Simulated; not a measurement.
# UBr4O4Rb2, a composed functional: a self-consistent calculation at fixed positions

Program: an electronic-structure code (development build), plane waves with its own PAW datasets. The cell matches entry 4326619 of the Crystallography Open Database, at 1.000 times its volume per atom.

## Input

Lengths are in Å, energies in eV and positions fractional. Keys for the starting density, mixing and convergence are left out.

```yaml
crystal:
  lattice:
    - [6.862, 0.0, 0.0]
    - [-3.18241, 6.14999, 0.0]
    - [-1.22911, -1.20631, 7.54187]
  atoms:
    - { symbol: U, position: [0.0, 0.0, 0.5] }
    - { symbol: Br, position: [0.17431, 0.39301, 0.35587] }
    - { symbol: Br, position: [0.82569, 0.60699, 0.64413] }
    - { symbol: Br, position: [0.22613, 0.23104, 0.8447] }
    - { symbol: Br, position: [0.77387, 0.76896, 0.1553] }
    - { symbol: O, position: [0.7634, 0.0281, 0.5246] }
    - { symbol: O, position: [0.2366, 0.9719, 0.4754] }
    - { symbol: O, position: [0.2535, 0.7771, 0.0685] }
    - { symbol: O, position: [0.7465, 0.2229, 0.9315] }
    - { symbol: Rb, position: [0.57143, 0.22727, 0.24637] }
    - { symbol: Rb, position: [0.42857, 0.77273, 0.75363] }
kpoints:
  mp_grid: { grid: [3, 3, 3], shift: [0.5, 0.0, 0.5] }
magnetization:
  spin_polarized: false
scf:
  occupations: { method: fermi_dirac }
  lower_state_search: standard
hamiltonian:
  pseudopotentials: { kind: paw }
  xc: { exchange: r2scan, correlation: pbe }
basis:
  ecutwfc: 500
```

## Result

- Free energy: -34097.2266 eV per cell, -3099.7479 eV per atom (its zero depends on the PAW datasets)
- Energy extrapolated to zero smearing: -34096.9075 eV per cell
- Valence electrons: 84
- k-points at the start of the run: 14
- Spin: not polarised

Electrons near each atom are the smooth valence density's integral over a sphere (radii in Å: U 1.40, Br 1.40, O 0.95, Rb 1.40). The spheres may overlap, only waves up to 11 Å⁻¹ are summed, and the values aren't ionic charges.

| Atom | Electrons |
|---|---|
| U 1 | 12.15 |
| Br 2 | 6.09 |
| Br 3 | 6.09 |
| Br 4 | 6.03 |
| Br 5 | 6.03 |
| O 6 | 5.91 |
| O 7 | 5.91 |
| O 8 | 5.18 |
| O 9 | 5.18 |
| Rb 10 | 7.47 |
| Rb 11 | 7.47 |

Long-wave Fourier components of the smooth valence density, as the integral over the cell of the density times exp(-iG·r), in electrons:

| h k l | d, Å | Re | Im |
|---|---|---|---|
| 0 0 1 | 7.542 | -12.9 | 0.00 |
| 0 1 0 | 6.073 | 18.0 | 0.00 |
| 1 0 0 | 5.954 | 5.41 | 0.00 |
| 1 -1 0 | 5.879 | 3.79 | 0.00 |
| 1 0 -1 | 5.249 | -13.9 | 0.00 |
| 0 1 -1 | 5.144 | -8.03 | 0.00 |
| 1 -1 -1 | 4.772 | -8.28 | 0.00 |
| 1 -1 1 | 4.512 | -18.5 | 0.00 |
| 0 1 1 | 4.402 | -16.2 | 0.00 |
| 1 0 1 | 4.253 | -11.2 | 0.00 |
| 0 0 2 | 3.771 | 7.83 | 0.00 |
| 1 0 -2 | 3.546 | 6.19 | 0.00 |
| 1 1 0 | 3.498 | 7.83 | 0.00 |
| 1 1 -1 | 3.473 | -11.5 | 0.00 |

This state isn't known to be the ground state.
